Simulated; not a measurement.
# F6CrHg, PBE: a self-consistent calculation at fixed positions

Program: an electronic-structure code (development build), plane waves with its own PAW datasets. The cell matches entry 1525284 of the Crystallography Open Database, at 0.979 times its volume per atom.

## Input

Lengths are in Å, energies in eV and positions fractional. Keys for the starting density, mixing and convergence are left out.

```yaml
crystal:
  lattice:
    - [5.092195, 0.0, 0.0]
    - [-2.546097, 4.409972, 0.0]
    - [0.0, -2.939978, 4.721799]
  atoms:
    - { symbol: F, position: [0.2385, 0.857, 0.7855] }
    - { symbol: F, position: [0.9285, 0.167, 0.7855] }
    - { symbol: F, position: [0.6185, 0.547, 0.7855] }
    - { symbol: F, position: [0.7615, 0.143, 0.2145] }
    - { symbol: F, position: [0.0715, 0.833, 0.2145] }
    - { symbol: F, position: [0.3815, 0.453, 0.2145] }
    - { symbol: Cr, position: [0.0, 0.0, 0.0] }
    - { symbol: Hg, position: [0.5, 0.0, 0.5] }
kpoints:
  mp_grid: { grid: [4, 5, 4], shift: [0.0, 0.5, 0.5] }
magnetization:
  spin_polarized: false
scf:
  occupations: { method: fermi_dirac }
  lower_state_search: "off"
hamiltonian:
  pseudopotentials: { kind: paw }
  xc: pbe
basis:
  ecutwfc: 420
```

## Result

- Free energy: -22040.0479 eV per cell, -2755.0060 eV per atom (its zero depends on the PAW datasets)
- Energy extrapolated to zero smearing: -22039.8758 eV per cell
- Valence electrons: 76
- k-points at the start of the run: 40
- Spin: not polarised

Electrons near each atom are the smooth valence density's integral over a sphere (radii in Å: F 0.96, Cr 1.40, Hg 1.40). The spheres may overlap, only waves up to 11 Å⁻¹ are summed, and the values aren't ionic charges.

| Atom | Electrons |
|---|---|
| F 1 | 6.69 |
| F 2 | 6.69 |
| F 3 | 6.69 |
| F 4 | 6.69 |
| F 5 | 6.69 |
| F 6 | 6.69 |
| Cr 7 | 14.59 |
| Hg 8 | 18.47 |

Long-wave Fourier components of the smooth valence density, as its integral over the cell times exp(-iG·r), in electrons:

| h k l | d, Å | Re | Im |
|---|---|---|---|
| 0 0 1 | 4.722 | 3.72 | 0.00 |
| 0 1 -1 | 4.211 | -1.55 | 0.00 |
| 1 0 0 | 4.211 | -1.55 | 0.00 |
| 1 -1 0 | 4.211 | -1.55 | 0.00 |
| 0 1 0 | 3.744 | 26.6 | 0.00 |
| 1 -1 1 | 3.744 | 26.6 | 0.00 |
| 1 0 -1 | 3.744 | 26.6 | 0.00 |
| 0 1 -2 | 2.761 | 19.6 | 0.00 |
| 1 0 1 | 2.761 | 19.6 | 0.00 |
| 1 -1 -1 | 2.761 | 19.6 | 0.00 |
| 1 1 -1 | 2.546 | 4.53 | 0.00 |
| 1 -2 1 | 2.546 | 4.53 | 0.00 |
| 2 -1 0 | 2.546 | 4.53 | 0.00 |
| 0 1 1 | 2.384 | -3.87 | 0.00 |

This state isn't known to be the ground state.
